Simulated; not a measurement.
# Tl2Be4, a composed functional: a self-consistent calculation at fixed positions

Program: an electronic-structure code (development build), plane waves with its own PAW datasets. The cell is a known structure type with other elements put in, then strained and with its atoms displaced. It was generated, and needn't be a real material.

## Input

Lengths are in Å, energies in eV and positions fractional. Keys for the starting density, mixing and convergence are left out.

```yaml
crystal:
  lattice:
    - [0.106188, 3.458623, 3.529541]
    - [3.277529, 0.078703, 3.557026]
    - [3.279694, 3.488273, 0.076538]
  atoms:
    - { symbol: Tl, position: [0.943575, 0.981515, 0.008904] }
    - { symbol: Tl, position: [0.238033, 0.257489, 0.230981] }
    - { symbol: Be, position: [0.638289, 0.621454, 0.627648] }
    - { symbol: Be, position: [0.105902, 0.674877, 0.595086] }
    - { symbol: Be, position: [0.574146, 0.639827, 0.113318] }
    - { symbol: Be, position: [0.617531, 0.076218, 0.671293] }
kpoints:
  mp_grid: { grid: [3, 3, 3], shift: [0, 0, 0] }
magnetization:
  spin_polarized: false
scf:
  occupations: { method: fermi_dirac }
hamiltonian:
  pseudopotentials: { kind: paw }
  xc: { preset: r2scan0, exx: 0.253 }
basis:
  ecutwfc: 500
```

## Result

The hybrid ran on the mesh above. Its free energy and density were then corrected to a 5×5×5 mesh, by adding the change that an r2SCAN run showed between the two meshes.

- Free energy: -23279.9237 eV per cell, -3879.9873 eV per atom (its zero depends on the PAW datasets)
- Valence electrons: 34
- k-points at the start of the run: 14
- Spin: not polarised

Electrons near each atom are the smooth valence density's integral over a sphere (radii in Å: Tl 1.40, Be 1.31). The spheres may overlap, only waves up to 11 Å⁻¹ are summed, and the values aren't ionic charges.

| Atom | Electrons |
|---|---|
| Tl 1 | 11.64 |
| Tl 2 | 11.62 |
| Be 3 | 1.89 |
| Be 4 | 1.94 |
| Be 5 | 1.93 |
| Be 6 | 1.99 |

Long-wave Fourier components of the smooth valence density, as its integral over the cell times exp(-iG·r), in electrons:

| h k l | d, Å | Re | Im |
|---|---|---|---|
| 1 1 1 | 4.007 | 5.75 | 10.6 |
| 0 0 1 | 3.889 | 8.56 | -7.66 |
| 0 1 0 | 3.883 | 7.40 | -5.84 |
| 1 0 0 | 3.837 | 7.36 | -4.42 |
| 1 1 0 | 3.503 | -0.86 | 3.36 |
| 1 0 1 | 3.433 | -1.09 | 0.72 |
| 0 1 1 | 3.223 | -0.12 | -0.07 |
| 2 1 1 | 2.468 | 9.23 | 5.23 |
| 0 1 -1 | 2.436 | 10.6 | -0.22 |
| 1 2 1 | 2.409 | 9.81 | 3.05 |
| 1 1 2 | 2.388 | 9.96 | 3.13 |
| 1 0 -1 | 2.337 | 9.63 | 1.80 |
| 1 -1 0 | 2.313 | 9.76 | 1.86 |
| 2 2 1 | 2.125 | 3.44 | -1.00 |

This state isn't known to be the ground state.
